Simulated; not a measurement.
# Li2Au2Sn2, a composed functional: a self-consistent calculation at fixed positions

Program: an electronic-structure code (development build), plane waves with its own PAW datasets. The cell is strained, with displaced atoms. It was generated, and needn't be a real material.

## Input

Lengths are in Å, energies in eV and positions fractional. Keys for the starting density, mixing and convergence are left out.

```yaml
crystal:
  lattice:
    - [2.39649, 3.990052, -0.057991]
    - [-2.390247, 3.986447, -0.003857]
    - [-0.069969, -0.046152, 6.154225]
  atoms:
    - { symbol: Li, position: [0.008268, 0.003574, 0.030797] }
    - { symbol: Li, position: [0.04343, 0.956772, 0.501557] }
    - { symbol: Au, position: [0.346888, 0.334718, 0.245219] }
    - { symbol: Au, position: [0.614933, 0.702513, 0.775323] }
    - { symbol: Sn, position: [0.667848, 0.667728, 0.254668] }
    - { symbol: Sn, position: [0.310566, 0.36033, 0.732119] }
kpoints:
  mp_grid: { grid: [5, 5, 3], shift: [0.5, 0.0, 0.0] }
magnetization:
  spin_polarized: false
scf:
  occupations: { method: gaussian, width: 0.0674 }
  lower_state_search: "off"
hamiltonian:
  pseudopotentials: { kind: paw }
  xc: { exchange: r2scan, correlation: pbesol }
basis:
  ecutwfc: 500
```

## Result

- Free energy: -38863.5377 eV per cell, -6477.2563 eV per atom (its zero depends on the PAW datasets)
- Energy extrapolated to zero smearing: -38863.5362 eV per cell
- Valence electrons: 72
- k-points at the start of the run: 38
- Spin: not polarised

Electrons near each atom are the smooth valence density's integral over a sphere (radii in Å: Li 1.40, Au 1.40, Sn 1.40). The spheres may overlap, only waves up to 11 Å⁻¹ are summed, and the values aren't ionic charges.

| Atom | Electrons |
|---|---|
| Li 1 | 2.57 |
| Li 2 | 2.60 |
| Au 3 | 17.96 |
| Au 4 | 17.96 |
| Sn 5 | 12.30 |
| Sn 6 | 12.28 |

Long-wave Fourier components of the smooth valence density, as its integral over the cell times exp(-iG·r), in electrons:

| h k l | d, Å | Re | Im |
|---|---|---|---|
| 0 0 1 | 6.152 | 1.43 | -0.74 |
| 1 0 0 | 4.106 | -23.8 | -3.63 |
| 0 1 0 | 4.101 | -18.9 | 2.95 |
| 1 1 0 | 3.988 | -17.5 | -0.01 |
| 1 0 -1 | 3.459 | 1.79 | 3.67 |
| 0 1 1 | 3.431 | -8.80 | 2.81 |
| 0 1 -1 | 3.394 | 8.77 | 0.40 |
| 1 0 1 | 3.373 | -4.18 | 0.74 |
| 1 1 -1 | 3.370 | -8.27 | -2.44 |
| 1 1 1 | 3.323 | 7.35 | -2.17 |
| 0 0 2 | 3.076 | -36.4 | 0.93 |
| 1 0 -2 | 2.495 | 25.6 | 3.83 |
| 0 1 2 | 2.475 | 13.3 | -1.32 |
| 1 1 -2 | 2.454 | 12.5 | 0.62 |

This state isn't known to be the ground state.
